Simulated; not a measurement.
# F6CuMo, a composed functional: a self-consistent calculation at fixed positions

Program: an electronic-structure code (development build), plane waves with its own PAW datasets. The cell is a known structure type with other elements put in, at an estimated volume. It was generated, and needn't be a real material.

## Input

Lengths are in Å, energies in eV and positions fractional. Keys for the starting density, mixing and convergence are left out.

```yaml
crystal:
  lattice:
    - [0.0, 3.9331175, 3.9331175]
    - [3.9331175, 0.0, 3.9331175]
    - [3.9331175, 3.9331175, 0.0]
  atoms:
    - { symbol: F, position: [0.24491, 0.24491, 0.75509] }
    - { symbol: F, position: [0.75509, 0.75509, 0.24491] }
    - { symbol: F, position: [0.75509, 0.24491, 0.24491] }
    - { symbol: F, position: [0.24491, 0.75509, 0.75509] }
    - { symbol: F, position: [0.24491, 0.75509, 0.24491] }
    - { symbol: F, position: [0.75509, 0.24491, 0.75509] }
    - { symbol: Cu, position: [0.5, 0.5, 0.5] }
    - { symbol: Mo, position: [0.0, 0.0, 0.0] }
kpoints:
  mp_grid: { grid: [4, 4, 4], shift: [0.0, 0.0, 0.0] }
magnetization:
  spin_polarized: false
scf:
  occupations: { method: fermi_dirac, width: 0.0705 }
  lower_state_search: "off"
hamiltonian:
  pseudopotentials: { kind: paw }
  xc: { exchange: { pbe: 0.14, rpbe: 0.86 }, correlation: lda }
basis:
  ecutwfc: 420
```

## Result

- Free energy: -16587.8179 eV per cell, -2073.4772 eV per atom (its zero depends on the PAW datasets)
- Energy extrapolated to zero smearing: -16587.7062 eV per cell
- Valence electrons: 75
- k-points at the start of the run: 8
- Spin: not polarised

Electrons near each atom are the smooth valence density's integral over a sphere (radii in Å: F 0.96, Cu 1.40, Mo 1.40). The spheres may overlap, only waves up to 11 Å⁻¹ are summed, and the values aren't ionic charges.

| Atom | Electrons |
|---|---|
| F 1 | 6.77 |
| F 2 | 6.77 |
| F 3 | 6.77 |
| F 4 | 6.77 |
| F 5 | 6.77 |
| F 6 | 6.77 |
| Cu 7 | 18.78 |
| Mo 8 | 13.29 |

Long-wave Fourier components of the smooth valence density, as its integral over the cell times exp(-iG·r), in electrons:

| h k l | d, Å | Re | Im |
|---|---|---|---|
| 1 1 1 | 4.542 | -5.22 | 0.00 |
| 0 0 1 | 4.542 | -5.22 | 0.00 |
| 0 1 0 | 4.542 | -5.22 | 0.00 |
| 1 0 0 | 4.542 | -5.22 | 0.00 |
| 0 1 1 | 3.933 | 37.4 | 0.00 |
| 1 0 1 | 3.933 | 37.4 | 0.00 |
| 1 1 0 | 3.933 | 37.4 | 0.00 |
| 1 2 1 | 2.781 | 10.5 | 0.00 |
| 2 1 1 | 2.781 | 10.5 | 0.00 |
| 0 1 -1 | 2.781 | 10.5 | 0.00 |
| 1 0 -1 | 2.781 | 10.5 | 0.00 |
| 1 1 2 | 2.781 | 10.5 | 0.00 |
| 1 -1 0 | 2.781 | 10.5 | 0.00 |
| 1 2 0 | 2.372 | -7.48 | 0.00 |

This state isn't known to be the ground state.
